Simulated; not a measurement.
# Ti2O6La2, PBE: a self-consistent calculation at fixed positions

Program: an electronic-structure code (development build), plane waves with its own PAW datasets. The cell is a known structure type with other elements put in, at an estimated volume. It was generated, and needn't be a real material.

## Input

Lengths are in Å, energies in eV and positions fractional. Keys for the starting density, mixing and convergence are left out.

```yaml
crystal:
  lattice:
    - [0.0, 4.0184279, 4.0184279]
    - [4.0184279, 0.0, 4.0184279]
    - [4.0184279, 4.0184279, 0.0]
  atoms:
    - { symbol: Ti, position: [0.0, 0.0, 0.0], spin: 1.0 }
    - { symbol: Ti, position: [0.5, 0.5, 0.5], spin: 1.0 }
    - { symbol: O, position: [0.75, 0.25, 0.25] }
    - { symbol: O, position: [0.25, 0.75, 0.75] }
    - { symbol: O, position: [0.25, 0.75, 0.25] }
    - { symbol: O, position: [0.75, 0.25, 0.75] }
    - { symbol: O, position: [0.25, 0.25, 0.75] }
    - { symbol: O, position: [0.75, 0.75, 0.25] }
    - { symbol: La, position: [0.25, 0.25, 0.25] }
    - { symbol: La, position: [0.75, 0.75, 0.75] }
kpoints:
  mp_grid: { grid: [4, 4, 4], shift: [0.0, 0.0, 0.0] }
magnetization:
  spin_polarized: true
scf:
  occupations: { method: fermi_dirac }
hamiltonian:
  pseudopotentials: { kind: paw }
  xc: pbe
basis:
  ecutwfc: 420
```

## Result

- Free energy: -20920.9341 eV per cell, -2092.0934 eV per atom (its zero depends on the PAW datasets)
- Energy extrapolated to zero smearing: -20920.8593 eV per cell
- Valence electrons: 82
- k-points at the start of the run: 8
- Spin: collinear, with every site's spin moment under 0.01 μB

Electrons near each atom are the smooth valence density's integral over a sphere (radii in Å: Ti 1.40, O 0.95, La 1.40). The spheres may overlap, only waves up to 11 Å⁻¹ are summed, and the values aren't ionic charges.

| Atom | Electrons |
|---|---|
| Ti 1 | 11.78 |
| Ti 2 | 11.78 |
| O 3 | 5.69 |
| O 4 | 5.69 |
| O 5 | 5.69 |
| O 6 | 5.69 |
| O 7 | 5.69 |
| O 8 | 5.69 |
| La 9 | 8.10 |
| La 10 | 8.10 |

Long-wave Fourier components of the smooth valence density, as the integral over the cell of the density times exp(-iG·r), in electrons:

| h k l | d, Å | Re | Im |
|---|---|---|---|
| 0 1 1 | 4.018 | 16.0 | 0.00 |
| 1 0 1 | 4.018 | 16.0 | 0.00 |
| 1 1 0 | 4.018 | 16.0 | 0.00 |
| 0 1 -1 | 2.841 | 12.5 | 0.00 |
| 1 0 -1 | 2.841 | 12.5 | 0.00 |
| 1 1 2 | 2.841 | 12.5 | 0.00 |
| 1 2 1 | 2.841 | 12.5 | 0.00 |
| 1 -1 0 | 2.841 | 12.5 | 0.00 |
| 2 1 1 | 2.841 | 12.5 | 0.00 |
| 0 0 2 | 2.320 | -15.1 | 0.00 |
| 0 2 0 | 2.320 | -15.1 | 0.00 |
| 2 0 0 | 2.320 | -15.1 | 0.00 |
| 2 2 2 | 2.320 | -15.1 | 0.00 |
| 0 2 2 | 2.009 | 30.8 | 0.00 |

This state isn't known to be the ground state.
